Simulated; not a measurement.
# Cs2TbCl6, PBE: a self-consistent calculation at fixed positions

Program: an electronic-structure code (development build), plane waves with its own PAW datasets. The cell is a known structure type with other elements put in, then strained and with its atoms displaced. It was generated, and needn't be a real material.

## Input

Lengths are in Å, energies in eV and positions fractional. Keys for the starting density, mixing and convergence are left out.

```yaml
crystal:
  lattice:
    - [0.000239, 5.000454, 5.142181]
    - [4.985185, -0.039011, 5.181431]
    - [4.974109, 5.028628, -0.027935]
  atoms:
    - { symbol: Cs, position: [0.246198, 0.252735, 0.252815] }
    - { symbol: Cs, position: [0.745958, 0.75345, 0.760482] }
    - { symbol: Tb, position: [0.003907, 0.022713, 0.005168] }
    - { symbol: Cl, position: [0.759398, 0.246519, 0.233488] }
    - { symbol: Cl, position: [0.206339, 0.755459, 0.255208] }
    - { symbol: Cl, position: [0.213761, 0.772249, 0.78387] }
    - { symbol: Cl, position: [0.742888, 0.246332, 0.761402] }
    - { symbol: Cl, position: [0.232911, 0.221958, 0.776949] }
    - { symbol: Cl, position: [0.76804, 0.761948, 0.238913] }
kpoints:
  mp_grid: { grid: [3, 3, 3], shift: [0.5, 0.0, 0.5] }
magnetization:
  spin_polarized: false
scf:
  occupations: { method: fermi_dirac }
  lower_state_search: "off"
hamiltonian:
  pseudopotentials: { kind: paw }
  xc: pbe
basis:
  ecutwfc: 420
```

## Result

- Free energy: -27771.5494 eV per cell, -3085.7277 eV per atom (its zero depends on the PAW datasets)
- Energy extrapolated to zero smearing: -27771.1922 eV per cell
- Valence electrons: 79
- k-points at the start of the run: 14
- Spin: not polarised

Electrons near each atom are the smooth valence density's integral over a sphere (radii in Å: Cs 1.40, Tb 1.40, Cl 1.28). The spheres may overlap, only waves up to 11 Å⁻¹ are summed, and the values aren't ionic charges.

| Atom | Electrons |
|---|---|
| Cs 1 | 6.70 |
| Cs 2 | 6.70 |
| Tb 3 | 17.60 |
| Cl 4 | 6.34 |
| Cl 5 | 6.32 |
| Cl 6 | 6.27 |
| Cl 7 | 6.22 |
| Cl 8 | 6.38 |
| Cl 9 | 6.21 |

Long-wave Fourier components of the smooth valence density, as its integral over the cell times exp(-iG·r), in electrons:

| h k l | d, Å | Re | Im |
|---|---|---|---|
| 0 1 0 | 5.878 | 18.8 | -2.22 |
| 0 0 1 | 5.861 | 20.0 | -0.72 |
| 1 1 1 | 5.819 | 19.2 | -2.96 |
| 1 0 0 | 5.819 | 20.4 | 0.04 |
| 1 1 0 | 5.175 | 14.8 | -1.19 |
| 1 0 1 | 5.034 | 14.9 | -2.12 |
| 0 1 1 | 4.979 | 15.0 | -1.40 |
| 0 1 -1 | 3.632 | 12.8 | -2.59 |
| 1 2 1 | 3.592 | 12.1 | -3.71 |
| 2 1 1 | 3.585 | 12.8 | -4.73 |
| 1 0 -1 | 3.584 | 13.0 | 0.91 |
| 1 -1 0 | 3.544 | 12.8 | -1.18 |
| 1 1 2 | 3.536 | 12.4 | -3.81 |
| 1 2 0 | 3.115 | 8.40 | -4.00 |

This state isn't known to be the ground state.
